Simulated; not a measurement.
# Se4Tb2Rb2S, PBE: a self-consistent calculation at fixed positions

Program: an electronic-structure code (development build), plane waves with its own PAW datasets. The cell is a crystal's, with a point defect. It was generated, and needn't be a real material.

## Input

Lengths are in Å, energies in eV and positions fractional. Keys for the starting density, mixing and convergence are left out.

```yaml
crystal:
  lattice:
    - [7.007554, 3.728866, 0.054747]
    - [-2.356104, 3.763945, -0.075379]
    - [2.457306, 1.150597, 8.015013]
  atoms:
    - { symbol: Se, position: [0.268643, 0.508405, 0.693602] }
    - { symbol: Se, position: [0.766987, 0.023169, 0.705139] }
    - { symbol: Se, position: [0.228036, 0.993585, 0.301513] }
    - { symbol: Se, position: [0.743896, 0.501539, 0.305334] }
    - { symbol: Tb, position: [0.991622, 0.472294, 0.485764] }
    - { symbol: Tb, position: [0.50222, 0.996101, 0.507841] }
    - { symbol: Rb, position: [0.997143, 0.004933, 0.995763] }
    - { symbol: Rb, position: [0.50357, 0.490743, 0.007393] }
    - { symbol: S, position: [0.663647, 0.912785, 0.204517] }
kpoints:
  mp_grid: { grid: [3, 4, 3], shift: [0.5, 0.5, 0.5] }
magnetization:
  spin_polarized: false
scf:
  occupations: { method: fermi_dirac }
  lower_state_search: "off"
hamiltonian:
  pseudopotentials: { kind: paw }
  xc: pbe
basis:
  ecutwfc: 420
```

## Result

- Free energy: -49201.4793 eV per cell, -5466.8310 eV per atom (its zero depends on the PAW datasets)
- Energy extrapolated to zero smearing: -49200.6452 eV per cell
- Valence electrons: 126
- k-points at the start of the run: 18
- Spin: not polarised

Electrons near each atom are the smooth valence density's integral over a sphere (radii in Å: Se 1.40, Tb 1.40, Rb 1.40, S 1.32). The spheres may overlap, only waves up to 11 Å⁻¹ are summed, and the values aren't ionic charges.

| Atom | Electrons |
|---|---|
| Se 1 | 14.98 |
| Se 2 | 14.98 |
| Se 3 | 14.97 |
| Se 4 | 15.10 |
| Tb 5 | 16.72 |
| Tb 6 | 16.85 |
| Rb 7 | 7.52 |
| Rb 8 | 7.48 |
| S 9 | 5.47 |

Long-wave Fourier components of the smooth valence density, as its integral over the cell times exp(-iG·r), in electrons:

| h k l | d, Å | Re | Im |
|---|---|---|---|
| 0 0 1 | 7.993 | -36.9 | -5.69 |
| 1 0 0 | 7.491 | -1.43 | 5.95 |
| 1 0 1 | 6.645 | 2.82 | 0.36 |
| 1 0 -1 | 4.751 | -3.98 | 1.80 |
| 0 1 0 | 4.428 | 3.88 | -1.07 |
| 1 0 2 | 4.125 | 0.22 | 4.47 |
| 0 0 2 | 3.996 | -5.09 | -0.50 |
| 0 1 -1 | 3.930 | -1.58 | 3.04 |
| 2 0 1 | 3.914 | -13.5 | -1.53 |
| 1 -1 0 | 3.908 | -14.1 | 5.98 |
| 1 -1 1 | 3.824 | -6.70 | -1.89 |
| 0 1 1 | 3.819 | 5.14 | 1.36 |
| 2 0 0 | 3.745 | -12.7 | -1.01 |
| 1 1 0 | 3.722 | -11.2 | -1.65 |

This state isn't known to be the ground state.
